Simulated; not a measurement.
# Zn2Yb4Se8, a composed functional: a self-consistent calculation at fixed positions

Program: an electronic-structure code (development build), plane waves with its own PAW datasets. The cell is a known structure type with other elements put in, at an estimated volume. It was generated, and needn't be a real material.

## Input

Lengths are in Å, energies in eV and positions fractional. Keys for the starting density, mixing and convergence are left out.

```yaml
crystal:
  lattice:
    - [0.0, 5.616842, 5.616842]
    - [5.616842, 0.0, 5.616842]
    - [5.616842, 5.616842, 0.0]
  atoms:
    - { symbol: Zn, position: [0.0, 0.0, 0.0] }
    - { symbol: Zn, position: [0.25, 0.25, 0.25] }
    - { symbol: Yb, position: [0.625, 0.625, 0.625] }
    - { symbol: Yb, position: [0.125, 0.625, 0.625] }
    - { symbol: Yb, position: [0.625, 0.625, 0.125] }
    - { symbol: Yb, position: [0.625, 0.125, 0.625] }
    - { symbol: Se, position: [0.378, 0.378, 0.378] }
    - { symbol: Se, position: [0.384, 0.872, 0.872] }
    - { symbol: Se, position: [0.378, 0.378, 0.866] }
    - { symbol: Se, position: [0.872, 0.384, 0.872] }
    - { symbol: Se, position: [0.866, 0.378, 0.378] }
    - { symbol: Se, position: [0.872, 0.872, 0.872] }
    - { symbol: Se, position: [0.378, 0.866, 0.378] }
    - { symbol: Se, position: [0.872, 0.872, 0.384] }
kpoints:
  mp_grid: { grid: [3, 3, 3], shift: [0.0, 0.0, 0.0] }
magnetization:
  spin_polarized: false
scf:
  occupations: { method: methfessel_paxton, width: 0.0238 }
  lower_state_search: "off"
hamiltonian:
  pseudopotentials: { kind: paw }
  xc: { exchange: slater, correlation: lda }
basis:
  ecutwfc: 420
```

## Result

- Free energy: -103818.7827 eV per cell, -7415.6273 eV per atom (its zero depends on the PAW datasets)
- Energy extrapolated to zero smearing: -103818.7825 eV per cell
- Valence electrons: 248
- k-points at the start of the run: 4
- Spin: not polarised

Electrons near each atom are the smooth valence density's integral over a sphere (radii in Å: Zn 1.40, Yb 1.40, Se 1.40). The spheres may overlap, only waves up to 11 Å⁻¹ are summed, and the values aren't ionic charges.

| Atom | Electrons |
|---|---|
| Zn 1 | 11.23 |
| Zn 2 | 11.23 |
| Yb 3 | 22.14 |
| Yb 4 | 22.14 |
| Yb 5 | 22.14 |
| Yb 6 | 22.14 |
| Se 7 | 15.09 |
| Se 8 | 15.09 |
| Se 9 | 15.09 |
| Se 10 | 15.09 |
| Se 11 | 15.09 |
| Se 12 | 15.09 |
| Se 13 | 15.09 |
| Se 14 | 15.09 |

Long-wave Fourier components of the smooth valence density, as its integral over the cell times exp(-iG·r), in electrons:

| h k l | d, Å | Re | Im |
|---|---|---|---|
| 0 0 1 | 6.486 | -22.0 | 22.0 |
| 0 1 0 | 6.486 | -22.0 | 22.0 |
| 1 0 0 | 6.486 | -22.0 | 22.0 |
| 1 1 1 | 6.486 | -22.0 | -22.0 |
| 0 1 -1 | 3.972 | 19.0 | 0.00 |
| 1 0 -1 | 3.972 | 19.0 | 0.00 |
| 1 1 2 | 3.972 | 19.0 | 0.00 |
| 1 2 1 | 3.972 | 19.0 | 0.00 |
| 1 -1 0 | 3.972 | 19.0 | 0.00 |
| 2 1 1 | 3.972 | 19.0 | 0.00 |
| 0 1 2 | 3.387 | 33.0 | 33.0 |
| 0 2 1 | 3.387 | 33.0 | 33.0 |
| 1 0 2 | 3.387 | 33.0 | 33.0 |
| 1 1 -1 | 3.387 | 33.0 | -33.0 |

This state isn't known to be the ground state.
